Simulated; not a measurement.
# Cl4Bi2Ag2S2Al2Li2Si2, r2SCAN: a self-consistent calculation at fixed positions

Program: an electronic-structure code (development build), plane waves with its own PAW datasets. The cell is a stack of two films. It was generated, and needn't be a real material.

## Input

Lengths are in Å, energies in eV and positions fractional. Keys for the starting density, mixing and convergence are left out.

```yaml
crystal:
  lattice:
    - [7.58588, 0.077962, 0.060284]
    - [-1.177153, 3.817563, 0.067946]
    - [0.108551, 0.257145, 12.856691]
  atoms:
    - { symbol: Cl, position: [0.735695, 0.623808, 0.186987] }
    - { symbol: Cl, position: [0.100376, 0.242576, 0.50629] }
    - { symbol: Cl, position: [0.124637, 0.265296, 0.2782] }
    - { symbol: Cl, position: [0.741282, 0.566975, 0.583396] }
    - { symbol: Bi, position: [0.842603, 0.592827, 0.394165] }
    - { symbol: Bi, position: [0.997784, 0.248487, 0.074727] }
    - { symbol: Ag, position: [0.395969, 0.951403, 0.226263] }
    - { symbol: Ag, position: [0.427016, 0.961142, 0.559892] }
    - { symbol: S, position: [0.589559, 0.983354, 0.389169] }
    - { symbol: S, position: [0.24726, 0.843532, 0.057089] }
    - { symbol: Al, position: [0.380976, 0.961033, 0.740227] }
    - { symbol: Al, position: [0.796835, 0.663208, 0.886353] }
    - { symbol: Li, position: [0.09558, 0.343989, 0.804947] }
    - { symbol: Li, position: [0.537418, 0.081334, 0.91774] }
    - { symbol: Si, position: [0.740478, 0.213606, 0.739163] }
    - { symbol: Si, position: [0.222802, 0.876639, 0.900975] }
kpoints:
  mp_grid: { grid: [3, 5, 2], shift: [0.5, 0.5, 0.5] }
magnetization:
  spin_polarized: false
scf:
  occupations: { method: fermi_dirac }
  lower_state_search: "off"
hamiltonian:
  pseudopotentials: { kind: paw }
  xc: r2scan
basis:
  ecutwfc: 500
```

## Result

- Free energy: -48946.7332 eV per cell, -3059.1708 eV per atom (its zero depends on the PAW datasets)
- Energy extrapolated to zero smearing: -48946.6486 eV per cell
- Valence electrons: 128
- k-points at the start of the run: 15
- Spin: not polarised

Electrons near each atom are the smooth valence density's integral over a sphere (radii in Å: Cl 1.28, Bi 1.40, Ag 1.40, S 1.32, Al 1.40, Li 1.40, Si 1.40). The spheres may overlap, only waves up to 11 Å⁻¹ are summed, and the values aren't ionic charges.

| Atom | Electrons |
|---|---|
| Cl 1 | 6.20 |
| Cl 2 | 6.17 |
| Cl 3 | 6.21 |
| Cl 4 | 6.28 |
| Bi 5 | 12.59 |
| Bi 6 | 12.61 |
| Ag 7 | 17.92 |
| Ag 8 | 18.03 |
| S 9 | 5.35 |
| S 10 | 5.62 |
| Al 11 | 2.17 |
| Al 12 | 1.80 |
| Li 13 | 2.73 |
| Li 14 | 2.86 |
| Si 15 | 3.05 |
| Si 16 | 3.70 |

Long-wave Fourier components of the smooth valence density, as its integral over the cell times exp(-iG·r), in electrons:

| h k l | d, Å | Re | Im |
|---|---|---|---|
| 0 0 1 | 12.848 | -15.1 | -27.1 |
| 1 0 0 | 7.270 | -6.17 | -5.74 |
| 0 0 2 | 6.424 | 5.89 | -12.8 |
| 1 0 1 | 6.403 | 12.8 | -12.1 |
| 1 0 -1 | 6.255 | 17.8 | -5.37 |
| 1 0 2 | 4.880 | -1.79 | 10.8 |
| 1 0 -2 | 4.750 | 19.9 | -6.36 |
| 0 0 3 | 4.283 | -13.2 | 13.7 |
| 1 -1 0 | 3.873 | -27.6 | -8.68 |
| 0 1 0 | 3.827 | 21.0 | 0.73 |
| 1 0 3 | 3.735 | 26.6 | -25.1 |
| 1 -1 -1 | 3.735 | 6.89 | 8.75 |
| 0 1 1 | 3.709 | 1.44 | -11.1 |
| 1 -1 1 | 3.682 | 2.61 | 13.5 |

This state isn't known to be the ground state.
